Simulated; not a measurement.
# Ba2YbTaO6, r2SCAN +U: a self-consistent calculation at fixed positions

Program: an electronic-structure code (development build), plane waves with its own PAW datasets. The cell is strained, with displaced atoms. It was generated, and needn't be a real material. It carries a charge of -1 e.

## Input

Lengths are in Å, energies in eV and positions fractional. Keys for the starting density, mixing and convergence are left out.

```yaml
crystal:
  lattice:
    - [0.029666, 4.268722, 4.260362]
    - [4.249045, 0.030518, 4.25951]
    - [4.285927, 4.304753, -0.006364]
  atoms:
    - { symbol: Ba, position: [0.282511, 0.259596, 0.245114] }
    - { symbol: Ba, position: [0.745832, 0.745488, 0.753773] }
    - { symbol: Yb, position: [0.505086, 0.507169, 0.508544] }
    - { symbol: Ta, position: [0.991654, 0.015587, 0.019178] }
    - { symbol: O, position: [0.760337, 0.232279, 0.226966] }
    - { symbol: O, position: [0.194434, 0.774513, 0.254566] }
    - { symbol: O, position: [0.217181, 0.762693, 0.781661] }
    - { symbol: O, position: [0.773007, 0.208116, 0.770109] }
    - { symbol: O, position: [0.243986, 0.241694, 0.755477] }
    - { symbol: O, position: [0.757811, 0.786223, 0.22803] }
kpoints:
  mp_grid: { grid: [4, 4, 4], shift: [0.0, 0.5, 0.0] }
magnetization:
  spin_polarized: false
scf:
  occupations: { method: fermi_dirac }
hamiltonian:
  pseudopotentials: { kind: paw }
  xc: r2scan
  hubbard:
    projectors: all-electron-ortho-atomic
    sites: [{ species: Yb, l: f, u_eff: 3.94 }]
total_charge: -1
basis:
  ecutwfc: 500
```

## Result

- Free energy: -39095.0109 eV per cell, -3909.5011 eV per atom (its zero depends on the PAW datasets)
- Energy extrapolated to zero smearing: -39095.0094 eV per cell
- Valence electrons: 94
- k-points at the start of the run: 32
- Spin: not polarised

Electrons near each atom are the smooth valence density's integral over a sphere (radii in Å: Ba 1.40, Yb 1.40, Ta 1.40, O 0.95). The spheres may overlap, only waves up to 11 Å⁻¹ are summed, and the values aren't ionic charges.

| Atom | Electrons |
|---|---|
| Ba 1 | 7.39 |
| Ba 2 | 7.37 |
| Yb 3 | 22.45 |
| Ta 4 | 12.34 |
| O 5 | 5.87 |
| O 6 | 5.81 |
| O 7 | 5.74 |
| O 8 | 5.76 |
| O 9 | 5.75 |
| O 10 | 5.78 |

Eigenvalues of the Hubbard occupation matrices (for one spin):

- Yb 3 4f: 0.98 0.99 0.99 0.99 0.99 0.99 1.00

Long-wave Fourier components of the smooth valence density, as the integral over the cell of the density times exp(-iG·r), in electrons:

| h k l | d, Å | Re | Im |
|---|---|---|---|
| 0 0 1 | 4.952 | -7.16 | 0.02 |
| 1 1 1 | 4.942 | -5.65 | 1.18 |
| 1 0 0 | 4.897 | -7.63 | 1.61 |
| 0 1 0 | 4.895 | -6.54 | 0.05 |
| 1 0 1 | 4.271 | 28.4 | -0.59 |
| 1 1 0 | 4.263 | 28.1 | 2.88 |
| 0 1 1 | 4.252 | 27.9 | -4.18 |
| 1 1 2 | 3.037 | 20.9 | -5.81 |
| 0 1 -1 | 3.019 | 21.5 | 0.63 |
| 2 1 1 | 3.015 | 20.9 | -4.67 |
| 1 0 -1 | 3.013 | 20.8 | 2.12 |
| 1 2 1 | 3.008 | 20.6 | -3.70 |
| 1 -1 0 | 2.990 | 21.6 | 0.55 |
| 1 0 2 | 2.587 | -9.40 | 1.27 |

This state isn't known to be the ground state.
